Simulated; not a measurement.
# Cd2Pr2, PBE +U: a self-consistent calculation at fixed positions

Program: an electronic-structure code (development build), plane waves with its own PAW datasets. The cell matches entry 1524969 of the Crystallography Open Database, at 0.981 times its volume per atom.

## Input

Lengths are in Å, energies in eV and positions fractional. Keys for the starting density, mixing and convergence are left out.

```yaml
crystal:
  lattice:
    - [3.74619258, 0.0, 0.0]
    - [0.0, 3.74619258, 0.0]
    - [0.0, 0.0, 7.75074327]
  atoms:
    - { symbol: Cd, position: [0.0, 0.0, 0.0] }
    - { symbol: Cd, position: [0.0, 0.0, 0.5] }
    - { symbol: Pr, position: [0.5, 0.5, 0.25], spin: 2.0 }
    - { symbol: Pr, position: [0.5, 0.5, 0.75], spin: 2.0 }
kpoints:
  mp_grid: { grid: [5, 5, 3], shift: [0.0, 0.0, 0.5] }
magnetization:
  spin_polarized: true
scf:
  occupations: { method: fermi_dirac }
hamiltonian:
  pseudopotentials: { kind: paw }
  xc: pbe
  hubbard: { projectors: atomic, sites: [{ species: Pr, l: f, u_eff: 3.72 }] }
basis:
  ecutwfc: 420
```

## Result

- Free energy: -30377.9858 eV per cell, -7594.4965 eV per atom (its zero depends on the PAW datasets)
- Energy extrapolated to zero smearing: -30377.9295 eV per cell
- Valence electrons: 66
- k-points at the start of the run: 38 (the crystal's symmetry wasn't imposed)
- Spin: collinear
- Total spin moment of the cell: about 5.1 μB

Electrons near each atom are the smooth valence density's integral over a sphere (radii in Å: Cd 1.40, Pr 1.40). The spheres may overlap, only waves up to 11 Å⁻¹ are summed, and the values aren't ionic charges. The spin moments are the program's own, from other spheres that don't overlap.

| Atom | Electrons | Spin moment, μB |
|---|---|---|
| Cd 1 | 18.84 | 0.03 |
| Cd 2 | 18.84 | 0.03 |
| Pr 3 | 10.40 | 2.24 |
| Pr 4 | 10.40 | 2.24 |

Long-wave Fourier components of the smooth valence density, as the integral over the cell of the density times exp(-iG·r), in electrons:

| h k l | d, Å | Re | Im |
|---|---|---|---|
| 0 0 2 | 3.875 | 16.1 | 0.00 |
| 0 1 0 | 3.746 | 16.1 | 0.00 |
| 1 0 0 | 3.746 | 16.1 | 0.00 |
| 0 1 2 | 2.693 | 34.2 | 0.00 |
| 0 1 -2 | 2.693 | 34.2 | 0.00 |
| 1 0 2 | 2.693 | 34.2 | 0.00 |
| 1 0 -2 | 2.693 | 34.2 | 0.00 |
| 1 1 0 | 2.649 | 33.6 | 0.00 |
| 1 -1 0 | 2.649 | 33.6 | 0.00 |
| 1 1 2 | 2.187 | 14.1 | 0.00 |
| 1 1 -2 | 2.187 | 14.1 | 0.00 |
| 1 -1 2 | 2.187 | 14.1 | 0.00 |
| 1 -1 -2 | 2.187 | 14.1 | 0.00 |
| 0 0 4 | 1.938 | 22.1 | 0.00 |

This state isn't known to be the ground state. An open f shell has many self-consistent states, and a run often ends in a higher one.
